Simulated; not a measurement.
# In2Sb4S8Br2, r2SCAN: a self-consistent calculation at fixed positions

Program: an electronic-structure code (development build), plane waves with its own PAW datasets. The cell matches entry 4001460 of the Crystallography Open Database, at 0.990 times its volume per atom.

## Input

Lengths are in Å, energies in eV and positions fractional. Keys for the starting density, mixing and convergence are left out.

```yaml
crystal:
  lattice:
    - [0.0, 3.853878, 0.0]
    - [10.054267, -1.926939, 0.0]
    - [-4.397527, 1.926939, -10.150649]
  atoms:
    - { symbol: In, position: [0.33668, 0.10714, 0.43378] }
    - { symbol: In, position: [0.66332, 0.89286, 0.56622] }
    - { symbol: Sb, position: [0.04659, 0.31008, 0.2169] }
    - { symbol: Sb, position: [0.95341, 0.68992, 0.7831] }
    - { symbol: Sb, position: [0.70494, 0.31292, 0.90304] }
    - { symbol: Sb, position: [0.29506, 0.68708, 0.09696] }
    - { symbol: S, position: [0.2123, 0.0764, 0.6518] }
    - { symbol: S, position: [0.7877, 0.9236, 0.3482] }
    - { symbol: S, position: [0.3195, 0.5075, 0.8685] }
    - { symbol: S, position: [0.6805, 0.4925, 0.1315] }
    - { symbol: S, position: [0.1013, 0.1779, 0.9753] }
    - { symbol: S, position: [0.8987, 0.8221, 0.0247] }
    - { symbol: S, position: [0.4634, 0.139, 0.2122] }
    - { symbol: S, position: [0.5366, 0.861, 0.7878] }
    - { symbol: Br, position: [0.89602, 0.32676, 0.53472] }
    - { symbol: Br, position: [0.10398, 0.67324, 0.46528] }
kpoints:
  mp_grid: { grid: [5, 2, 2], shift: [0.0, 0.0, 0.0] }
magnetization:
  spin_polarized: false
scf:
  occupations: { method: fermi_dirac }
  lower_state_search: "off"
hamiltonian:
  pseudopotentials: { kind: paw }
  xc: r2scan
basis:
  ecutwfc: 500
```

## Result

- Free energy: -50060.8235 eV per cell, -3128.8015 eV per atom (its zero depends on the PAW datasets)
- Energy extrapolated to zero smearing: -50060.8235 eV per cell
- Valence electrons: 148
- k-points at the start of the run: 12
- Spin: not polarised

Electrons near each atom are the smooth valence density's integral over a sphere (radii in Å: In 1.40, Sb 1.40, S 1.32, Br 1.40). The spheres may overlap, only waves up to 11 Å⁻¹ are summed, and the values aren't ionic charges.

| Atom | Electrons |
|---|---|
| In 1 | 11.38 |
| In 2 | 11.38 |
| Sb 3 | 12.94 |
| Sb 4 | 12.94 |
| Sb 5 | 12.92 |
| Sb 6 | 12.92 |
| S 7 | 5.36 |
| S 8 | 5.36 |
| S 9 | 5.33 |
| S 10 | 5.33 |
| S 11 | 5.32 |
| S 12 | 5.32 |
| S 13 | 5.32 |
| S 14 | 5.32 |
| Br 15 | 6.10 |
| Br 16 | 6.10 |

Long-wave Fourier components of the smooth valence density, as its integral over the cell times exp(-iG·r), in electrons:

| h k l | d, Å | Re | Im |
|---|---|---|---|
| 0 0 1 | 10.151 | 8.65 | 0.00 |
| 0 1 0 | 9.226 | 2.63 | 0.00 |
| 0 1 -1 | 8.783 | -11.9 | 0.00 |
| 0 1 1 | 5.779 | -41.4 | 0.00 |
| 0 1 -2 | 5.456 | -4.22 | 0.00 |
| 0 0 2 | 5.075 | 6.52 | 0.00 |
| 0 2 -1 | 5.018 | -14.0 | 0.00 |
| 0 2 0 | 4.613 | -27.1 | 0.00 |
| 0 2 -2 | 4.391 | 0.85 | 0.00 |
| 0 1 2 | 3.848 | 19.0 | 0.00 |
| 1 0 0 | 3.764 | 8.66 | 0.00 |
| 1 -1 1 | 3.764 | 8.66 | 0.00 |
| 0 1 -3 | 3.685 | -18.5 | 0.00 |
| 0 2 1 | 3.684 | -19.5 | 0.00 |

This state isn't known to be the ground state.
